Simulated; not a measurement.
# NiHo, r2SCAN: a self-consistent calculation at fixed positions

Program: an electronic-structure code (development build), plane waves with its own PAW datasets. The cell is a known structure type with other elements put in, at an estimated volume. It was generated, and needn't be a real material.

## Input

Lengths are in Å, energies in eV and positions fractional. Keys for the starting density, mixing and convergence are left out.

```yaml
crystal:
  lattice:
    - [3.262763, 0.0, 0.0]
    - [0.0, 3.262763, 0.0]
    - [0.0, 0.0, 3.262763]
  atoms:
    - { symbol: Ni, position: [0.5, 0.5, 0.5] }
    - { symbol: Ho, position: [0.0, 0.0, 0.0] }
kpoints:
  mp_grid: { grid: [6, 6, 6], shift: [0.0, 0.0, 0.0] }
magnetization:
  spin_polarized: false
scf:
  occupations: { method: fermi_dirac }
  lower_state_search: standard
hamiltonian:
  pseudopotentials: { kind: paw }
  xc: r2scan
basis:
  ecutwfc: 500
```

## Result

- Free energy: -17173.7046 eV per cell, -8586.8523 eV per atom (its zero depends on the PAW datasets)
- Energy extrapolated to zero smearing: -17173.5187 eV per cell
- Valence electrons: 39
- k-points at the start of the run: 112 (the crystal's symmetry wasn't imposed)
- Spin: not polarised

Electrons near each atom are the smooth valence density's integral over a sphere (radii in Å: Ni 1.38, Ho 1.40). The spheres may overlap, only waves up to 11 Å⁻¹ are summed, and the values aren't ionic charges.

| Atom | Electrons |
|---|---|
| Ni 1 | 17.64 |
| Ho 2 | 19.11 |

Long-wave Fourier components of the smooth valence density, as the integral over the cell of the density times exp(-iG·r), in electrons:

| h k l | d, Å | Re | Im |
|---|---|---|---|
| 0 0 1 | 3.263 | 0.08 | 0.00 |
| 0 1 0 | 3.263 | 0.08 | 0.00 |
| 1 0 0 | 3.263 | 0.08 | 0.00 |
| 0 1 1 | 2.307 | 22.6 | 0.00 |
| 0 1 -1 | 2.307 | 22.6 | 0.00 |
| 1 0 1 | 2.307 | 22.6 | 0.00 |
| 1 0 -1 | 2.307 | 22.6 | 0.00 |
| 1 1 0 | 2.307 | 22.6 | 0.00 |
| 1 -1 0 | 2.307 | 22.6 | 0.00 |
| 1 1 1 | 1.884 | -1.18 | 0.00 |
| 1 1 -1 | 1.884 | -1.18 | 0.00 |
| 1 -1 1 | 1.884 | -1.18 | 0.00 |
| 1 -1 -1 | 1.884 | -1.18 | 0.00 |
| 0 0 2 | 1.631 | 15.6 | 0.00 |

This state isn't known to be the ground state. Spin polarisation was switched off, and a magnetic state may lie much lower.
